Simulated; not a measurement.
# GaMn3O, PBE: a self-consistent calculation at fixed positions

Program: an electronic-structure code (development build), plane waves with its own PAW datasets. The cell is a known structure type with other elements put in, then strained and with its atoms displaced. It was generated, and needn't be a real material.

## Input

Lengths are in Å, energies in eV and positions fractional. Keys for the starting density, mixing and convergence are left out.

```yaml
crystal:
  lattice:
    - [3.948403, -0.004861, 0.006362]
    - [-0.004861, 3.981041, 0.051458]
    - [0.006362, 0.051458, 3.992925]
  atoms:
    - { symbol: Ga, position: [0.981044, 0.985373, 0.988645] }
    - { symbol: Mn, position: [0.963842, 0.508121, 0.490266], spin: 4.5, spin_axis: [-0.92672, 0.30896, -0.21387] }
    - { symbol: Mn, position: [0.482982, 0.972873, 0.518973], spin: 4.5, spin_axis: [-0.99868, 0.04906, 0.01509] }
    - { symbol: Mn, position: [0.49691, 0.495533, 0.001092], spin: 4.5, spin_axis: [0.10813, -0.01599, -0.99401] }
    - { symbol: O, position: [0.509244, 0.509993, 0.499526] }
kpoints:
  mp_grid: { grid: [5, 5, 5], shift: [0.5, 0.0, 0.0] }
magnetization:
  noncollinear: true
  spin_orbit: false
scf:
  occupations: { method: fermi_dirac }
hamiltonian:
  pseudopotentials: { kind: paw }
  xc: pbe
basis:
  ecutwfc: 420
```

## Result

- Free energy: -16046.1710 eV per cell, -3209.2342 eV per atom (its zero depends on the PAW datasets)
- Energy extrapolated to zero smearing: -16046.1072 eV per cell
- Valence electrons: 64
- k-points at the start of the run: 125
- Spin: spinor wavefunctions
- Total spin moment of the cell: about (0.4, -0.3, -0.1) μB

Electrons near each atom are the smooth valence density's integral over a sphere (radii in Å: Ga 1.40, Mn 1.40, O 0.95). The spheres may overlap, only waves up to 11 Å⁻¹ are summed, and the values aren't ionic charges. The spin moments are the program's own, under a smooth weight round each atom that overlaps its neighbours', so an atom can show some of a neighbour's spin and they needn't add up to the total.

| Atom | Electrons | Spin moment (x, y, z), μB |
|---|---|---|
| Ga 1 | 12.10 | 0.00, 0.00, 0.00 |
| Mn 2 | 14.92 | -1.24, 2.21, -0.70 |
| Mn 3 | 14.80 | -0.80, -1.86, 1.77 |
| Mn 4 | 14.66 | 2.41, -0.62, -1.15 |
| O 5 | 5.88 | -0.01, 0.01, 0.00 |

Long-wave Fourier components of the smooth valence density, as its integral over the cell times exp(-iG·r), in electrons:

| h k l | d, Å | Re | Im |
|---|---|---|---|
| 0 0 1 | 3.992 | -6.39 | 1.35 |
| 0 1 0 | 3.980 | -6.65 | 3.61 |
| 1 0 0 | 3.948 | -6.74 | 2.73 |
| 0 1 1 | 2.856 | 2.77 | 0.55 |
| 1 0 1 | 2.812 | 3.12 | -1.70 |
| 1 -1 0 | 2.807 | 3.27 | -1.95 |
| 1 0 -1 | 2.803 | 2.73 | 0.48 |
| 1 1 0 | 2.800 | 3.17 | -2.72 |
| 0 1 -1 | 2.783 | 3.21 | -4.42 |
| 1 1 1 | 2.314 | 29.3 | 6.31 |
| 1 -1 -1 | 2.313 | 29.7 | 1.98 |
| 1 -1 1 | 2.279 | 28.9 | 1.87 |
| 1 1 -1 | 2.270 | 28.7 | 6.21 |
| 0 0 2 | 1.996 | 32.1 | 0.05 |

This state isn't known to be the ground state.
